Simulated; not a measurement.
# Sn3Ta, r2SCAN: a self-consistent calculation at fixed positions

Program: an electronic-structure code (development build), plane waves with its own PAW datasets. The cell is a known structure type with other elements put in, then strained and with its atoms displaced. It was generated, and needn't be a real material.

## Input

Lengths are in Å, energies in eV and positions fractional. Keys for the starting density, mixing and convergence are left out.

```yaml
crystal:
  lattice:
    - [0.005815, 4.131305, -0.002437]
    - [4.098662, 0.005815, -0.028447]
    - [2.084881, 2.071357, -4.727403]
  atoms:
    - { symbol: Sn, position: [0.4319, 0.468856, 0.031914] }
    - { symbol: Sn, position: [0.802378, 0.314449, 0.506935] }
    - { symbol: Sn, position: [0.24749, 0.747322, 0.43379] }
    - { symbol: Ta, position: [0.964883, 0.968726, 0.989659] }
kpoints:
  mp_grid: { grid: [5, 5, 4], shift: [0.0, 0.0, 0.0] }
magnetization:
  spin_polarized: false
scf:
  occupations: { method: fermi_dirac }
  lower_state_search: "off"
hamiltonian:
  pseudopotentials: { kind: paw }
  xc: r2scan
basis:
  ecutwfc: 500
```

## Result

- Free energy: -28055.5217 eV per cell, -7013.8804 eV per atom (its zero depends on the PAW datasets)
- Energy extrapolated to zero smearing: -28055.4738 eV per cell
- Valence electrons: 55
- k-points at the start of the run: 51
- Spin: not polarised

Electrons near each atom are the smooth valence density's integral over a sphere (radii in Å: Sn 1.40, Ta 1.40). The spheres may overlap, only waves up to 11 Å⁻¹ are summed, and the values aren't ionic charges.

| Atom | Electrons |
|---|---|
| Sn 1 | 12.59 |
| Sn 2 | 12.67 |
| Sn 3 | 12.68 |
| Ta 4 | 11.17 |

Long-wave Fourier components of the smooth valence density, as its integral over the cell times exp(-iG·r), in electrons:

| h k l | d, Å | Re | Im |
|---|---|---|---|
| 0 0 1 | 4.712 | -0.58 | -5.49 |
| 1 0 1 | 3.785 | -9.11 | -0.08 |
| 1 0 0 | 3.782 | 2.52 | -2.71 |
| 0 1 1 | 3.777 | 6.53 | 2.16 |
| 0 1 0 | 3.739 | -5.36 | 0.55 |
| 1 1 1 | 2.914 | -0.01 | 8.36 |
| 1 -1 0 | 2.905 | -1.90 | 1.38 |
| 0 1 2 | 2.510 | -10.3 | 1.48 |
| 1 0 2 | 2.502 | 5.76 | 3.23 |
| 1 0 -1 | 2.499 | 0.16 | -3.50 |
| 1 1 2 | 2.490 | 20.0 | 4.33 |
| 1 -1 -1 | 2.483 | 24.2 | 0.72 |
| 0 1 -1 | 2.477 | -1.58 | -1.83 |
| 1 1 0 | 2.466 | 21.7 | 1.71 |

This state isn't known to be the ground state.
